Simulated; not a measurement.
# TlClC4, revPBE +U: a self-consistent calculation at fixed positions

Program: an electronic-structure code (development build), plane waves with its own PAW datasets. The cell is a known structure type with other elements put in, at an estimated volume. It was generated, and needn't be a real material.

## Input

Lengths are in Å, energies in eV and positions fractional. Keys for the starting density, mixing and convergence are left out.

```yaml
crystal:
  lattice:
    - [0.0, 3.704573, 3.704573]
    - [3.704573, 0.0, 3.704573]
    - [3.704573, 3.704573, 0.0]
  atoms:
    - { symbol: Tl, position: [0.5, 0.5, 0.5] }
    - { symbol: Cl, position: [0.0, 0.0, 0.0] }
    - { symbol: C, position: [0.127, 0.127, 0.127] }
    - { symbol: C, position: [0.619, 0.127, 0.127] }
    - { symbol: C, position: [0.127, 0.127, 0.619] }
    - { symbol: C, position: [0.127, 0.619, 0.127] }
kpoints:
  mp_grid: { grid: [4, 4, 4], shift: [0.0, 0.0, 0.0] }
magnetization:
  spin_polarized: false
scf:
  occupations: { method: gaussian, width: 0.012 }
  lower_state_search: "off"
hamiltonian:
  pseudopotentials: { kind: paw }
  xc: revpbe
  hubbard:
    projectors: all-electron-ortho-atomic
    sites: [{ species: C, l: p, u_eff: 2.15 }]
basis:
  ecutwfc: 420
```

## Result

- Free energy: -13516.0079 eV per cell, -2252.6680 eV per atom (its zero depends on the PAW datasets)
- Energy extrapolated to zero smearing: -13516.0066 eV per cell
- Valence electrons: 36
- k-points at the start of the run: 8
- Spin: not polarised

Electrons near each atom are the smooth valence density's integral over a sphere (radii in Å: Tl 1.40, Cl 1.28, C 1.06). The spheres may overlap, only waves up to 11 Å⁻¹ are summed, and the values aren't ionic charges.

| Atom | Electrons |
|---|---|
| Tl 1 | 11.11 |
| Cl 2 | 8.12 |
| C 3 | 3.62 |
| C 4 | 3.62 |
| C 5 | 3.62 |
| C 6 | 3.62 |

Eigenvalues of the Hubbard occupation matrices (for one spin):

- C 3 2p: 0.44 0.47 0.47
- C 4 2p: 0.44 0.47 0.47
- C 5 2p: 0.44 0.47 0.47
- C 6 2p: 0.44 0.47 0.47

Long-wave Fourier components of the smooth valence density, as its integral over the cell times exp(-iG·r), in electrons:

| h k l | d, Å | Re | Im |
|---|---|---|---|
| 0 1 0 | 4.278 | -0.44 | -4.46 |
| 1 0 0 | 4.278 | -0.44 | -4.46 |
| 0 0 1 | 4.278 | -0.44 | -4.46 |
| 1 1 1 | 4.278 | -0.44 | 4.46 |
| 0 1 1 | 3.705 | 12.2 | 0.00 |
| 1 0 1 | 3.705 | 12.2 | 0.00 |
| 1 1 0 | 3.705 | 12.2 | 0.00 |
| 1 -1 0 | 2.619 | 8.53 | 0.00 |
| 0 1 -1 | 2.619 | 8.53 | 0.00 |
| 1 0 -1 | 2.619 | 8.53 | 0.00 |
| 1 2 1 | 2.619 | 8.53 | 0.00 |
| 2 1 1 | 2.619 | 8.53 | 0.00 |
| 1 1 2 | 2.619 | 8.53 | 0.00 |
| 0 2 1 | 2.234 | -4.81 | -2.01 |

This state isn't known to be the ground state.
